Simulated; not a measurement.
# SmSi2Ru2, PBE: a self-consistent calculation at fixed positions

Program: an electronic-structure code (development build), plane waves with its own PAW datasets. The cell is strained, with displaced atoms. It was generated, and needn't be a real material.

## Input

Lengths are in Å, energies in eV and positions fractional. Keys for the starting density, mixing and convergence are left out.

```yaml
crystal:
  lattice:
    - [-0.033087, 4.127444, 0.03367]
    - [4.144768, -0.033087, 0.13042]
    - [1.904813, 2.008189, -4.789749]
  atoms:
    - { symbol: Sm, position: [0.021719, 0.010083, 0.972423] }
    - { symbol: Si, position: [0.409912, 0.372495, 0.248245] }
    - { symbol: Si, position: [0.620114, 0.627592, 0.767378] }
    - { symbol: Ru, position: [0.758884, 0.260845, 0.489002] }
    - { symbol: Ru, position: [0.256346, 0.738947, 0.506984] }
kpoints:
  mp_grid: { grid: [5, 5, 4], shift: [0.0, 0.5, 0.0] }
magnetization:
  spin_polarized: false
scf:
  occupations: { method: fermi_dirac }
  lower_state_search: "off"
hamiltonian:
  pseudopotentials: { kind: paw }
  xc: pbe
basis:
  ecutwfc: 420
```

## Result

- Free energy: -21272.8634 eV per cell, -4254.5727 eV per atom (its zero depends on the PAW datasets)
- Energy extrapolated to zero smearing: -21272.4898 eV per cell
- Valence electrons: 56
- k-points at the start of the run: 51
- Spin: not polarised

Electrons near each atom are the smooth valence density's integral over a sphere (radii in Å: Sm 1.40, Si 1.40, Ru 1.40). The spheres may overlap, only waves up to 11 Å⁻¹ are summed, and the values aren't ionic charges.

| Atom | Electrons |
|---|---|
| Sm 1 | 13.74 |
| Si 2 | 4.04 |
| Si 3 | 3.90 |
| Ru 4 | 15.41 |
| Ru 5 | 15.40 |

Long-wave Fourier components of the smooth valence density, as its integral over the cell times exp(-iG·r), in electrons:

| h k l | d, Å | Re | Im |
|---|---|---|---|
| 0 0 1 | 4.864 | -13.8 | 1.77 |
| 0 1 0 | 3.897 | 6.44 | -0.68 |
| 1 0 0 | 3.822 | 7.78 | -1.17 |
| 1 0 1 | 3.776 | 9.31 | 0.69 |
| 0 1 1 | 3.725 | 7.94 | 1.29 |
| 1 -1 0 | 2.947 | -8.47 | 0.09 |
| 1 1 1 | 2.898 | -8.44 | 0.12 |
| 0 1 -1 | 2.634 | 10.4 | -1.73 |
| 1 0 -1 | 2.571 | 6.60 | -2.20 |
| 1 -1 1 | 2.558 | 23.3 | 0.15 |
| 1 1 0 | 2.553 | 23.5 | -2.18 |
| 1 0 2 | 2.529 | 6.09 | 1.36 |
| 1 -1 -1 | 2.485 | 22.7 | -2.65 |
| 0 1 2 | 2.478 | 8.01 | 1.89 |

This state isn't known to be the ground state.
